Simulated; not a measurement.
# Ca2Mo2O8, PBE: a self-consistent calculation at fixed positions

Program: an electronic-structure code (development build), plane waves with its own PAW datasets. The cell is disordered. It was generated, and needn't be a real material.

## Input

Lengths are in Å, energies in eV and positions fractional. Keys for the starting density, mixing and convergence are left out.

```yaml
crystal:
  lattice:
    - [6.019796, -0.188686, -0.927957]
    - [0.92963, 4.496639, 0.138097]
    - [0.039093, -0.230961, 5.731896]
  atoms:
    - { symbol: Ca, position: [0.92719, 0.123366, 0.620639] }
    - { symbol: Ca, position: [0.43424, 0.049399, 0.614689] }
    - { symbol: Mo, position: [0.099401, 0.093416, 0.154267] }
    - { symbol: Mo, position: [0.865611, 0.638108, 0.937415] }
    - { symbol: O, position: [0.638523, 0.263904, 0.275185] }
    - { symbol: O, position: [0.388019, 0.335575, 0.075307] }
    - { symbol: O, position: [0.202613, 0.587466, 0.220715] }
    - { symbol: O, position: [0.651509, 0.876875, 0.201062] }
    - { symbol: O, position: [0.414122, 0.718537, 0.072312] }
    - { symbol: O, position: [0.437605, 0.548239, 0.446573] }
    - { symbol: O, position: [0.707325, 0.654129, 0.461746] }
    - { symbol: O, position: [0.974943, 0.547549, 0.371431] }
kpoints:
  mp_grid: { grid: [3, 4, 3], shift: [0.0, 0.0, 0.0] }
magnetization:
  spin_polarized: false
scf:
  occupations: { method: fermi_dirac }
  lower_state_search: "off"
hamiltonian:
  pseudopotentials: { kind: paw }
  xc: pbe
basis:
  ecutwfc: 420
```

## Result

- Free energy: -18055.3292 eV per cell, -1504.6108 eV per atom (its zero depends on the PAW datasets)
- Energy extrapolated to zero smearing: -18055.1831 eV per cell
- Valence electrons: 96
- k-points at the start of the run: 19
- Spin: not polarised

Electrons near each atom are the smooth valence density's integral over a sphere (radii in Å: Ca 1.40, Mo 1.40, O 0.95). The spheres may overlap, only waves up to 11 Å⁻¹ are summed, and the values aren't ionic charges.

| Atom | Electrons |
|---|---|
| Ca 1 | 8.63 |
| Ca 2 | 8.47 |
| Mo 3 | 12.35 |
| Mo 4 | 12.34 |
| O 5 | 5.38 |
| O 6 | 5.41 |
| O 7 | 5.48 |
| O 8 | 5.40 |
| O 9 | 5.40 |
| O 10 | 5.46 |
| O 11 | 5.43 |
| O 12 | 5.47 |

Long-wave Fourier components of the smooth valence density, as its integral over the cell times exp(-iG·r), in electrons:

| h k l | d, Å | Re | Im |
|---|---|---|---|
| 1 0 0 | 5.947 | 2.06 | 3.43 |
| 0 0 1 | 5.676 | 2.57 | -22.1 |
| 0 1 0 | 4.530 | -3.52 | 3.92 |
| 1 0 -1 | 4.440 | 12.9 | -7.95 |
| 1 1 0 | 3.931 | -6.56 | -4.54 |
| 1 0 1 | 3.838 | -0.51 | -2.87 |
| 0 1 1 | 3.569 | -0.32 | 11.6 |
| 0 1 -1 | 3.513 | -2.44 | -2.08 |
| 1 1 -1 | 3.363 | -6.84 | 6.43 |
| 1 -1 0 | 3.346 | 7.73 | -0.32 |
| 1 1 1 | 3.115 | -0.42 | -2.65 |
| 1 -1 -1 | 3.008 | -0.21 | -1.31 |
| 2 0 0 | 2.973 | 9.47 | 8.66 |
| 0 0 2 | 2.838 | 4.68 | -12.4 |

This state isn't known to be the ground state.
